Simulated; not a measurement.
# Pr2As2, r2SCAN: a self-consistent calculation at fixed positions

Program: an electronic-structure code (development build), plane waves with its own PAW datasets. The cell is strained, with displaced atoms. It was generated, and needn't be a real material.

## Input

Lengths are in Å, energies in eV and positions fractional. Keys for the starting density, mixing and convergence are left out.

```yaml
crystal:
  lattice:
    - [-3.028001, -0.012205, 2.981129]
    - [3.032154, 0.007781, 2.985282]
    - [0.019986, 6.018575, -0.004424]
  atoms:
    - { symbol: Pr, position: [0.018695, 0.009592, 0.010109] }
    - { symbol: Pr, position: [0.467271, 0.488604, 0.502572] }
    - { symbol: As, position: [0.030074, 0.009396, 0.493423] }
    - { symbol: As, position: [0.473628, 0.454639, 0.985165] }
kpoints:
  mp_grid: { grid: [4, 4, 3], shift: [0.5, 0.5, 0.0] }
magnetization:
  spin_polarized: false
scf:
  occupations: { method: fermi_dirac, width: 0.1295 }
  lower_state_search: standard
hamiltonian:
  pseudopotentials: { kind: paw }
  xc: r2scan
basis:
  ecutwfc: 500
```

## Result

- Free energy: -23630.5194 eV per cell, -5907.6298 eV per atom (its zero depends on the PAW datasets)
- Energy extrapolated to zero smearing: -23630.0439 eV per cell
- Valence electrons: 56
- k-points at the start of the run: 24
- Spin: not polarised

Electrons near each atom are the smooth valence density's integral over a sphere (radii in Å: Pr 1.40, As 1.40). The spheres may overlap, only waves up to 11 Å⁻¹ are summed, and the values aren't ionic charges.

| Atom | Electrons |
|---|---|
| Pr 1 | 10.39 |
| Pr 2 | 10.39 |
| As 3 | 14.28 |
| As 4 | 14.29 |

Long-wave Fourier components of the smooth valence density, as its integral over the cell times exp(-iG·r), in electrons:

| h k l | d, Å | Re | Im |
|---|---|---|---|
| 0 0 1 | 6.019 | -0.07 | 0.22 |
| 0 1 0 | 4.255 | 0.47 | -5.29 |
| 1 0 0 | 4.249 | 0.08 | -7.00 |
| 1 0 -1 | 3.480 | -8.67 | 2.87 |
| 0 1 1 | 3.480 | -8.10 | -4.39 |
| 0 1 -1 | 3.468 | -8.59 | -0.40 |
| 1 0 1 | 3.462 | -8.58 | -1.16 |
| 1 -1 0 | 3.030 | 31.5 | -2.13 |
| 0 0 2 | 3.009 | 31.2 | 1.86 |
| 1 1 0 | 2.983 | 29.5 | 2.45 |
| 1 -1 -1 | 2.714 | -0.01 | -1.05 |
| 1 -1 1 | 2.699 | 0.04 | -0.54 |
| 1 1 -1 | 2.674 | -0.05 | 4.07 |
| 1 1 1 | 2.671 | -1.13 | 4.44 |

This state isn't known to be the ground state.
